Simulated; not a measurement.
# Nb2S2C, PBE: a self-consistent calculation at fixed positions

Program: an electronic-structure code (development build), plane waves with its own PAW datasets. The cell is strained, with displaced atoms. It was generated, and needn't be a real material.

## Input

Lengths are in Å, energies in eV and positions fractional. Keys for the starting density, mixing and convergence are left out.

```yaml
crystal:
  lattice:
    - [3.15678, 0.001271, 0.00299]
    - [-1.577289, 2.704689, -0.007186]
    - [0.007817, -0.017181, 8.252451]
  atoms:
    - { symbol: Nb, position: [0.282304, 0.610983, 0.130062] }
    - { symbol: Nb, position: [0.656816, 0.307198, 0.862416] }
    - { symbol: S, position: [0.357286, 0.677027, 0.664293] }
    - { symbol: S, position: [0.680918, 0.364008, 0.327935] }
    - { symbol: C, position: [0.007132, 0.972303, 0.991702] }
kpoints:
  mp_grid: { grid: [7, 7, 2], shift: [0.5, 0.0, 0.0] }
magnetization:
  spin_polarized: false
scf:
  occupations: { method: cold, width: 0.054 }
  lower_state_search: "off"
hamiltonian:
  pseudopotentials: { kind: paw }
  xc: pbe
basis:
  ecutwfc: 420
```

## Result

- Free energy: -11162.8837 eV per cell, -2232.5767 eV per atom (its zero depends on the PAW datasets)
- Energy extrapolated to zero smearing: -11162.8835 eV per cell
- Valence electrons: 42
- k-points at the start of the run: 50
- Spin: not polarised

Electrons near each atom are the smooth valence density's integral over a sphere (radii in Å: Nb 1.40, S 1.32, C 1.06). The spheres may overlap, only waves up to 11 Å⁻¹ are summed, and the values aren't ionic charges.

| Atom | Electrons |
|---|---|
| Nb 1 | 12.04 |
| Nb 2 | 12.08 |
| S 3 | 5.50 |
| S 4 | 5.51 |
| C 5 | 4.32 |

Long-wave Fourier components of the smooth valence density, as its integral over the cell times exp(-iG·r), in electrons:

| h k l | d, Å | Re | Im |
|---|---|---|---|
| 0 0 1 | 8.252 | 14.1 | 0.44 |
| 0 0 2 | 4.126 | -2.90 | 0.02 |
| 0 0 3 | 2.751 | -3.31 | -0.04 |
| 1 0 0 | 2.728 | -4.71 | -0.71 |
| 1 -1 0 | 2.726 | -6.17 | -0.07 |
| 0 1 0 | 2.705 | -7.01 | -1.10 |
| 1 -1 1 | 2.591 | 2.81 | -0.56 |
| 1 0 -1 | 2.590 | 4.97 | 0.94 |
| 1 0 1 | 2.589 | -4.51 | -2.67 |
| 1 -1 -1 | 2.585 | -5.26 | 0.38 |
| 0 1 -1 | 2.574 | -5.05 | -2.96 |
| 0 1 1 | 2.567 | 2.56 | 1.36 |
| 1 -1 2 | 2.278 | 12.8 | -0.19 |
| 1 0 -2 | 2.276 | 13.2 | 0.58 |

This state isn't known to be the ground state.
